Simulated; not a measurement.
# Sn2Pt, PBE: a self-consistent calculation at fixed positions

Program: an electronic-structure code (development build), plane waves with its own PAW datasets. The cell is a known structure type with other elements put in, then strained and with its atoms displaced. It was generated, and needn't be a real material.

## Input

Lengths are in Å, energies in eV and positions fractional. Keys for the starting density, mixing and convergence are left out.

```yaml
crystal:
  lattice:
    - [2.288303, 3.798119, 0.015244]
    - [-2.176638, 3.733649, 0.076648]
    - [-0.059459, 0.051373, 4.17029]
  atoms:
    - { symbol: Sn, position: [0.310422, 0.351652, 0.507812] }
    - { symbol: Sn, position: [0.664424, 0.67889, 0.484576] }
    - { symbol: Pt, position: [0.998284, 0.017475, 0.014218] }
kpoints:
  mp_grid: { grid: [5, 5, 4], shift: [0.5, 0.5, 0.5] }
magnetization:
  spin_polarized: false
scf:
  occupations: { method: fermi_dirac }
  lower_state_search: "off"
hamiltonian:
  pseudopotentials: { kind: paw }
  xc: pbe
basis:
  ecutwfc: 420
```

## Result

- Free energy: -24569.0994 eV per cell, -8189.6998 eV per atom (its zero depends on the PAW datasets)
- Energy extrapolated to zero smearing: -24569.0804 eV per cell
- Valence electrons: 46
- k-points at the start of the run: 50
- Spin: not polarised

Electrons near each atom are the smooth valence density's integral over a sphere (radii in Å: Sn 1.40, Pt 1.40). The spheres may overlap, only waves up to 11 Å⁻¹ are summed, and the values aren't ionic charges.

| Atom | Electrons |
|---|---|
| Sn 1 | 12.47 |
| Sn 2 | 12.47 |
| Pt 3 | 16.74 |

Long-wave Fourier components of the smooth valence density, as its integral over the cell times exp(-iG·r), in electrons:

| h k l | d, Å | Re | Im |
|---|---|---|---|
| 0 0 1 | 4.168 | -6.67 | -1.72 |
| 1 0 0 | 3.890 | 4.58 | -0.55 |
| 0 1 0 | 3.789 | 3.04 | -0.48 |
| 1 1 0 | 3.764 | 2.57 | -1.11 |
| 1 0 -1 | 2.861 | 16.2 | 1.37 |
| 0 1 1 | 2.857 | 19.1 | -2.71 |
| 1 1 1 | 2.829 | 17.5 | -1.89 |
| 1 0 1 | 2.827 | 18.0 | -0.02 |
| 1 1 -1 | 2.759 | 19.0 | -0.46 |
| 0 1 -1 | 2.754 | 16.8 | -1.01 |
| 1 -1 0 | 2.231 | 19.2 | 2.97 |
| 2 1 0 | 2.216 | 19.2 | 0.05 |
| 1 2 0 | 2.160 | 18.5 | -2.80 |
| 0 0 2 | 2.084 | 17.8 | -0.70 |

This state isn't known to be the ground state.
